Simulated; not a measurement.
# Si4Fe7V4, r2SCAN: a self-consistent calculation at fixed positions

Program: an electronic-structure code (development build), plane waves with its own PAW datasets. The cell is a crystal's, with a point defect. It was generated, and needn't be a real material.

## Input

Lengths are in Å, energies in eV and positions fractional. Keys for the starting density, mixing and convergence are left out.

```yaml
crystal:
  lattice:
    - [-2.947637, 2.810977, 5.696982]
    - [2.725426, -2.907786, 5.634281]
    - [2.800274, 2.823125, -0.079755]
  atoms:
    - { symbol: Si, position: [0.254836, 0.236401, 0.999684] }
    - { symbol: Si, position: [0.248522, 0.751585, 0.490182] }
    - { symbol: Si, position: [0.76216, 0.250403, 0.5119] }
    - { symbol: Si, position: [0.754436, 0.754596, 0.010917] }
    - { symbol: Fe, position: [0.115066, 0.120116, 0.501455] }
    - { symbol: Fe, position: [0.127509, 0.623929, 0.005151] }
    - { symbol: Fe, position: [0.63807, 0.61524, 0.486934] }
    - { symbol: Fe, position: [0.38548, 0.374423, 0.510532] }
    - { symbol: Fe, position: [0.376845, 0.877317, 0.005476] }
    - { symbol: Fe, position: [0.870221, 0.373305, 0.994553] }
    - { symbol: Fe, position: [0.87344, 0.872952, 0.498791] }
    - { symbol: V, position: [0.006764, 0.996452, 0.99852] }
    - { symbol: V, position: [0.002303, 0.498806, 0.501352] }
    - { symbol: V, position: [0.497588, 0.998706, 0.504047] }
    - { symbol: V, position: [0.503516, 0.496745, 0.994043] }
kpoints:
  mp_grid: { grid: [3, 3, 5], shift: [0.0, 0.5, 0.0] }
magnetization:
  spin_polarized: false
scf:
  occupations: { method: fermi_dirac }
  lower_state_search: "off"
hamiltonian:
  pseudopotentials: { kind: paw }
  xc: r2scan
basis:
  ecutwfc: 500
```

## Result

- Free energy: -45629.0985 eV per cell, -3041.9399 eV per atom (its zero depends on the PAW datasets)
- Energy extrapolated to zero smearing: -45628.8836 eV per cell
- Valence electrons: 180
- k-points at the start of the run: 23
- Spin: not polarised

Electrons near each atom are the smooth valence density's integral over a sphere (radii in Å: Si 1.40, Fe 1.40, V 1.40). The spheres may overlap, only waves up to 11 Å⁻¹ are summed, and the values aren't ionic charges.

| Atom | Electrons |
|---|---|
| Si 1 | 3.76 |
| Si 2 | 3.91 |
| Si 3 | 3.82 |
| Si 4 | 3.81 |
| Fe 5 | 16.40 |
| Fe 6 | 16.29 |
| Fe 7 | 16.30 |
| Fe 8 | 16.25 |
| Fe 9 | 16.37 |
| Fe 10 | 16.37 |
| Fe 11 | 16.34 |
| V 12 | 12.63 |
| V 13 | 12.66 |
| V 14 | 12.41 |
| V 15 | 12.57 |

Long-wave Fourier components of the smooth valence density, as its integral over the cell times exp(-iG·r), in electrons:

| h k l | d, Å | Re | Im |
|---|---|---|---|
| 1 0 0 | 6.613 | 10.9 | -8.44 |
| 0 1 0 | 6.515 | -10.3 | 9.89 |
| 1 1 0 | 5.662 | 1.97 | -15.0 |
| 1 -1 0 | 4.027 | 12.9 | -3.49 |
| 0 0 1 | 3.974 | -13.0 | 0.07 |
| 2 1 0 | 3.439 | 10.8 | 6.11 |
| 0 1 -1 | 3.439 | -10.7 | 8.90 |
| 1 0 -1 | 3.431 | 6.90 | -10.3 |
| 1 2 0 | 3.397 | -9.98 | -11.4 |
| 1 0 1 | 3.382 | 7.77 | -10.3 |
| 0 1 1 | 3.348 | -5.38 | 8.32 |
| 1 1 -1 | 3.316 | 30.2 | -12.5 |
| 2 0 0 | 3.307 | 30.1 | 11.5 |
| 0 2 0 | 3.257 | 32.0 | 13.1 |

This state isn't known to be the ground state.
